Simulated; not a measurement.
# NaYbSe2, r2SCAN: a self-consistent calculation at fixed positions

Program: an electronic-structure code (development build), plane waves with its own PAW datasets. The cell is a known structure type with other elements put in, then strained and with its atoms displaced. It was generated, and needn't be a real material.

## Input

Lengths are in Å, energies in eV and positions fractional. Keys for the starting density, mixing and convergence are left out.

```yaml
crystal:
  lattice:
    - [2.056533, 3.555227, 0.001843]
    - [-2.060246, 3.557371, -0.003746]
    - [0.010778, -2.372738, 7.072763]
  atoms:
    - { symbol: Na, position: [0.000692, 0.007914, 0.001194] }
    - { symbol: Yb, position: [0.472401, 0.512526, 0.507466] }
    - { symbol: Se, position: [0.248072, 0.246449, 0.725415] }
    - { symbol: Se, position: [0.743358, 0.749135, 0.269175] }
kpoints:
  mp_grid: { grid: [5, 5, 3], shift: [0.5, 0.0, 0.0] }
magnetization:
  spin_polarized: false
scf:
  occupations: { method: fermi_dirac }
  lower_state_search: standard
hamiltonian:
  pseudopotentials: { kind: paw }
  xc: r2scan
basis:
  ecutwfc: 500
```

## Result

- Free energy: -26257.6070 eV per cell, -6564.4017 eV per atom (its zero depends on the PAW datasets)
- Energy extrapolated to zero smearing: -26257.5116 eV per cell
- Valence electrons: 65
- k-points at the start of the run: 38
- Spin: not polarised

Electrons near each atom are the smooth valence density's integral over a sphere (radii in Å: Na 1.40, Yb 1.40, Se 1.40). The spheres may overlap, only waves up to 11 Å⁻¹ are summed, and the values aren't ionic charges.

| Atom | Electrons |
|---|---|
| Na 1 | 8.22 |
| Yb 2 | 21.93 |
| Se 3 | 15.12 |
| Se 4 | 15.06 |

Long-wave Fourier components of the smooth valence density, as the integral over the cell of the density times exp(-iG·r), in electrons:

| h k l | d, Å | Re | Im |
|---|---|---|---|
| 0 0 1 | 7.072 | -17.7 | 0.89 |
| 0 0 2 | 3.536 | 1.60 | -2.58 |
| 0 1 0 | 3.514 | -10.5 | 1.04 |
| 1 0 0 | 3.513 | -10.8 | -3.13 |
| 1 1 -1 | 3.508 | -7.09 | -2.75 |
| 0 1 -1 | 3.382 | 1.03 | -0.78 |
| 1 0 -1 | 3.374 | 0.70 | 3.62 |
| 1 1 0 | 3.371 | 0.78 | 0.32 |
| 1 0 1 | 2.960 | 44.2 | 2.91 |
| 0 1 1 | 2.955 | 44.1 | -1.75 |
| 1 1 -2 | 2.954 | 43.3 | 2.92 |
| 0 1 -2 | 2.733 | -3.64 | -0.55 |
| 1 0 -2 | 2.725 | -2.62 | -4.06 |
| 1 1 1 | 2.725 | -6.33 | -0.99 |

This state isn't known to be the ground state.
